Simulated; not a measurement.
# Na2Cd2Br2S4, PBE: a self-consistent calculation at fixed positions

Program: an electronic-structure code (development build), plane waves with its own PAW datasets. The cell is a known structure type with other elements put in, then strained and with its atoms displaced. It was generated, and needn't be a real material.

## Input

Lengths are in Å, energies in eV and positions fractional. Keys for the starting density, mixing and convergence are left out.

```yaml
crystal:
  lattice:
    - [0.05827, 3.929164, -0.038368]
    - [6.624912, -1.870344, -0.089981]
    - [0.344754, 0.094239, -9.43902]
  atoms:
    - { symbol: Na, position: [0.280738, 0.595189, 0.317505] }
    - { symbol: Na, position: [0.697482, 0.417273, 0.691451] }
    - { symbol: Cd, position: [0.039548, 0.976082, 0.504844] }
    - { symbol: Cd, position: [0.042319, 0.024211, 0.002031] }
    - { symbol: Br, position: [0.66945, 0.268018, 0.087493] }
    - { symbol: Br, position: [0.36243, 0.727676, 0.935942] }
    - { symbol: S, position: [0.955719, 0.825913, 0.243854] }
    - { symbol: S, position: [0.107315, 0.16153, 0.734681] }
    - { symbol: S, position: [0.366451, 0.723005, 0.556844] }
    - { symbol: S, position: [0.57869, 0.267872, 0.435579] }
kpoints:
  mp_grid: { grid: [5, 3, 2], shift: [0.5, 0.0, 0.5] }
magnetization:
  spin_polarized: false
scf:
  occupations: { method: fermi_dirac }
  lower_state_search: "off"
hamiltonian:
  pseudopotentials: { kind: paw }
  xc: pbe
basis:
  ecutwfc: 420
```

## Result

- Free energy: -28658.5795 eV per cell, -2865.8579 eV per atom (its zero depends on the PAW datasets)
- Energy extrapolated to zero smearing: -28658.3523 eV per cell
- Valence electrons: 96
- k-points at the start of the run: 15
- Spin: not polarised

Electrons near each atom are the smooth valence density's integral over a sphere (radii in Å: Na 1.40, Cd 1.40, Br 1.40, S 1.32). The spheres may overlap, only waves up to 11 Å⁻¹ are summed, and the values aren't ionic charges.

| Atom | Electrons |
|---|---|
| Na 1 | 8.50 |
| Na 2 | 8.36 |
| Cd 3 | 18.73 |
| Cd 4 | 18.66 |
| Br 5 | 6.03 |
| Br 6 | 5.97 |
| S 7 | 5.15 |
| S 8 | 5.16 |
| S 9 | 5.17 |
| S 10 | 5.04 |

Long-wave Fourier components of the smooth valence density, as its integral over the cell times exp(-iG·r), in electrons:

| h k l | d, Å | Re | Im |
|---|---|---|---|
| 0 0 1 | 9.431 | -5.85 | -0.58 |
| 0 1 0 | 6.644 | 24.1 | 0.71 |
| 0 1 1 | 5.571 | 12.6 | -4.69 |
| 0 1 -1 | 5.302 | -2.49 | -4.89 |
| 0 0 2 | 4.715 | 25.7 | -2.55 |
| 0 1 2 | 3.944 | 26.7 | -1.05 |
| 1 0 0 | 3.796 | 21.9 | -9.87 |
| 0 1 -2 | 3.753 | 40.9 | 2.86 |
| 1 -1 0 | 3.738 | 21.2 | -9.24 |
| 1 0 1 | 3.562 | -2.96 | 0.63 |
| 1 0 -1 | 3.481 | 7.52 | 2.38 |
| 1 -1 1 | 3.479 | 5.50 | 7.36 |
| 1 -1 -1 | 3.471 | -4.02 | 2.00 |
| 0 2 0 | 3.322 | 17.7 | -1.31 |

This state isn't known to be the ground state.
